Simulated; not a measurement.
# KO, r2SCAN: a self-consistent calculation at fixed positions

Program: an electronic-structure code (development build), plane waves with its own PAW datasets. The system is an isolated atom, molecule or cluster in a periodic box.

## Input

Lengths are in Å, energies in eV and positions fractional. Keys for the starting density, mixing and convergence are left out.

```yaml
crystal:
  lattice:
    - [10.992663, 0.0, 0.0]
    - [0.0, 10.992663, 0.0]
    - [0.0, 0.0, 10.992663]
  atoms:
    - { symbol: K, position: [0.5, 0.5, 0.381531068], spin: 1.0 }
    - { symbol: O, position: [0.5, 0.5, 0.618468932] }
kpoints:
  mp_grid: { grid: [1, 1, 1], shift: [0.0, 0.0, 0.0] }
magnetization:
  spin_polarized: true
scf:
  occupations: { method: fermi_dirac }
hamiltonian:
  pseudopotentials: { kind: paw }
  xc: r2scan
basis:
  ecutwfc: 500
```

## Result

- Free energy: -2107.7012 eV per cell, -1053.8506 eV per atom (its zero depends on the PAW datasets)
- Energy extrapolated to zero smearing: -2107.7011 eV per cell
- Valence electrons: 15
- k-points at the start of the run: 1 (the crystal's symmetry wasn't imposed)
- Spin: collinear
- Total spin moment of the cell: about 1.0 μB

Electrons near each atom are the smooth valence density's integral over a sphere (radii in Å: K 1.40, O 0.95). The spheres may overlap, only waves up to 11 Å⁻¹ are summed, and the values aren't ionic charges. The spin moments are the program's own, from other spheres that don't overlap.

| Atom | Electrons | Spin moment, μB |
|---|---|---|
| K 1 | 7.81 | 0.00 |
| O 2 | 5.32 | 0.94 |

Long-wave Fourier components of the smooth valence density, as its integral over the cell times exp(-iG·r), in electrons:

| h k l | d, Å | Re | Im |
|---|---|---|---|
| 0 0 1 | 10.993 | -10.6 | -0.88 |
| 0 1 0 | 10.993 | -14.5 | 0.00 |
| 1 0 0 | 10.993 | -14.5 | 0.00 |
| 0 1 1 | 7.773 | 10.3 | 0.86 |
| 0 1 -1 | 7.773 | 10.3 | -0.86 |
| 1 0 1 | 7.773 | 10.3 | 0.86 |
| 1 0 -1 | 7.773 | 10.3 | -0.86 |
| 1 1 0 | 7.773 | 13.9 | 0.00 |
| 1 -1 0 | 7.773 | 14.0 | 0.00 |
| 1 1 1 | 6.347 | -9.86 | -0.86 |
| 1 1 -1 | 6.347 | -9.86 | 0.86 |
| 1 -1 1 | 6.347 | -9.95 | -0.79 |
| 1 -1 -1 | 6.347 | -9.95 | 0.79 |
| 0 0 2 | 5.496 | 1.10 | 1.13 |

This state isn't known to be the ground state.
